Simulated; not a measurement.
# Ca3Li3Pb3, a composed functional: a self-consistent calculation at fixed positions

Program: an electronic-structure code (development build), plane waves with its own PAW datasets. The cell is strained, with displaced atoms. It was generated, and needn't be a real material.

## Input

Lengths are in Å, energies in eV and positions fractional. Keys for the starting density, mixing and convergence are left out.

```yaml
crystal:
  lattice:
    - [2.448963, 4.400436, -0.035317]
    - [-2.507724, 4.434361, 0.033131]
    - [-0.152493, -0.002811, 11.269718]
  atoms:
    - { symbol: Ca, position: [0.8965, 0.071034, 0.323902] }
    - { symbol: Ca, position: [0.001834, 0.007991, 0.69] }
    - { symbol: Ca, position: [0.981544, 0.07871, 0.004872] }
    - { symbol: Li, position: [0.649187, 0.746351, 0.198723] }
    - { symbol: Li, position: [0.685351, 0.74138, 0.787475] }
    - { symbol: Li, position: [0.38888, 0.325682, 0.483925] }
    - { symbol: Pb, position: [0.350964, 0.290149, 0.160512] }
    - { symbol: Pb, position: [0.29199, 0.354045, 0.808506] }
    - { symbol: Pb, position: [0.625061, 0.700656, 0.501205] }
kpoints:
  mp_grid: { grid: [4, 4, 2], shift: [0.5, 0.5, 0.0] }
magnetization:
  spin_polarized: false
scf:
  occupations: { method: fermi_dirac }
  lower_state_search: "off"
hamiltonian:
  pseudopotentials: { kind: paw }
  xc: { exchange: { pbe: 0.48, b88: 0.52 }, correlation: lda }
basis:
  ecutwfc: 420
```

## Result

- Free energy: -42225.5537 eV per cell, -4691.7282 eV per atom (its zero depends on the PAW datasets)
- Energy extrapolated to zero smearing: -42225.4944 eV per cell
- Valence electrons: 81
- k-points at the start of the run: 16
- Spin: not polarised

Electrons near each atom are the smooth valence density's integral over a sphere (radii in Å: Ca 1.40, Li 1.40, Pb 1.40). The spheres may overlap, only waves up to 11 Å⁻¹ are summed, and the values aren't ionic charges.

| Atom | Electrons |
|---|---|
| Ca 1 | 8.45 |
| Ca 2 | 8.46 |
| Ca 3 | 8.39 |
| Li 4 | 2.78 |
| Li 5 | 2.75 |
| Li 6 | 2.63 |
| Pb 7 | 12.24 |
| Pb 8 | 12.21 |
| Pb 9 | 12.15 |

Long-wave Fourier components of the smooth valence density, as its integral over the cell times exp(-iG·r), in electrons:

| h k l | d, Å | Re | Im |
|---|---|---|---|
| 0 0 1 | 11.267 | -0.98 | 1.09 |
| 0 0 2 | 5.633 | -6.51 | -2.30 |
| 1 1 0 | 4.417 | -0.81 | 5.23 |
| 0 1 0 | 4.347 | 6.92 | -12.7 |
| 1 0 0 | 4.297 | 0.14 | -3.31 |
| 1 1 -1 | 4.113 | -1.39 | 10.3 |
| 1 1 1 | 4.111 | 0.04 | 9.52 |
| 0 1 1 | 4.088 | -2.36 | -18.8 |
| 1 0 -1 | 4.047 | 0.29 | -17.5 |
| 0 1 -1 | 4.024 | 4.77 | -13.0 |
| 1 0 1 | 3.983 | 11.2 | -8.75 |
| 0 0 3 | 3.756 | -13.1 | -8.39 |
| 0 1 2 | 3.481 | -1.45 | 8.91 |
| 1 1 -2 | 3.477 | 3.11 | -16.6 |

This state isn't known to be the ground state.
